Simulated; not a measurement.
# RhTiO2, a composed functional: a self-consistent calculation at fixed positions

Program: an electronic-structure code (development build), plane waves with its own PAW datasets. The cell is a known structure type with other elements put in, at an estimated volume. It was generated, and needn't be a real material.

## Input

Lengths are in Å, energies in eV and positions fractional. Keys for the starting density, mixing and convergence are left out.

```yaml
crystal:
  lattice:
    - [3.084216, 0.0, 0.0]
    - [-1.542108, 2.671011, 0.0]
    - [0.0, -1.780671, 5.738819]
  atoms:
    - { symbol: Rh, position: [0.5, 0.0, 0.5], spin: 1.0 }
    - { symbol: Ti, position: [0.0, 0.0, 0.0], spin: 1.0 }
    - { symbol: O, position: [0.111, 0.222, 0.333] }
    - { symbol: O, position: [0.889, 0.778, 0.667] }
kpoints:
  mp_grid: { grid: [7, 7, 3], shift: [0, 0, 0] }
magnetization:
  spin_polarized: true
scf:
  occupations: { method: fermi_dirac }
hamiltonian:
  pseudopotentials: { kind: paw }
  xc:
    exchange: pbe
    correlation: pbe
    exx: { coeff: 0.401, omega: 0.309 }
basis:
  ecutwfc: 420
```

## Result

- Free energy: -10038.4950 eV per cell, -2509.6237 eV per atom (its zero depends on the PAW datasets)
- Energy extrapolated to zero smearing: -10038.4781 eV per cell
- Valence electrons: 41
- k-points at the start of the run: 44
- Spin: collinear
- Total spin moment of the cell: about 0.8 μB

Electrons near each atom are the smooth valence density's integral over a sphere (radii in Å: Rh 1.40, Ti 1.40, O 0.95). The spheres may overlap, only waves up to 11 Å⁻¹ are summed, and the values aren't ionic charges. The spin moments are the program's own, from other spheres that don't overlap.

| Atom | Electrons | Spin moment, μB |
|---|---|---|
| Rh 1 | 16.79 | 0.01 |
| Ti 2 | 11.24 | 0.50 |
| O 3 | 5.86 | -0.01 |
| O 4 | 5.86 | -0.01 |

Long-wave Fourier components of the smooth valence density, as its integral over the cell times exp(-iG·r), in electrons:

| h k l | d, Å | Re | Im |
|---|---|---|---|
| 0 0 1 | 5.739 | -9.98 | 0.00 |
| 0 0 2 | 2.869 | 12.9 | 0.00 |
| 0 1 -1 | 2.639 | 3.21 | 0.00 |
| 1 0 0 | 2.639 | 3.17 | 0.00 |
| 1 -1 0 | 2.639 | 3.17 | 0.00 |
| 0 1 0 | 2.551 | 16.8 | 0.00 |
| 1 0 -1 | 2.551 | 16.7 | 0.00 |
| 1 -1 1 | 2.551 | 16.7 | 0.00 |
| 0 1 -2 | 2.269 | 6.94 | 0.00 |
| 1 0 1 | 2.269 | 6.90 | 0.00 |
| 1 -1 -1 | 2.269 | 6.90 | 0.00 |
| 0 1 1 | 2.111 | -8.24 | 0.00 |
| 1 0 -2 | 2.111 | -8.24 | 0.00 |
| 1 -1 2 | 2.111 | -8.24 | 0.00 |

This state isn't known to be the ground state.
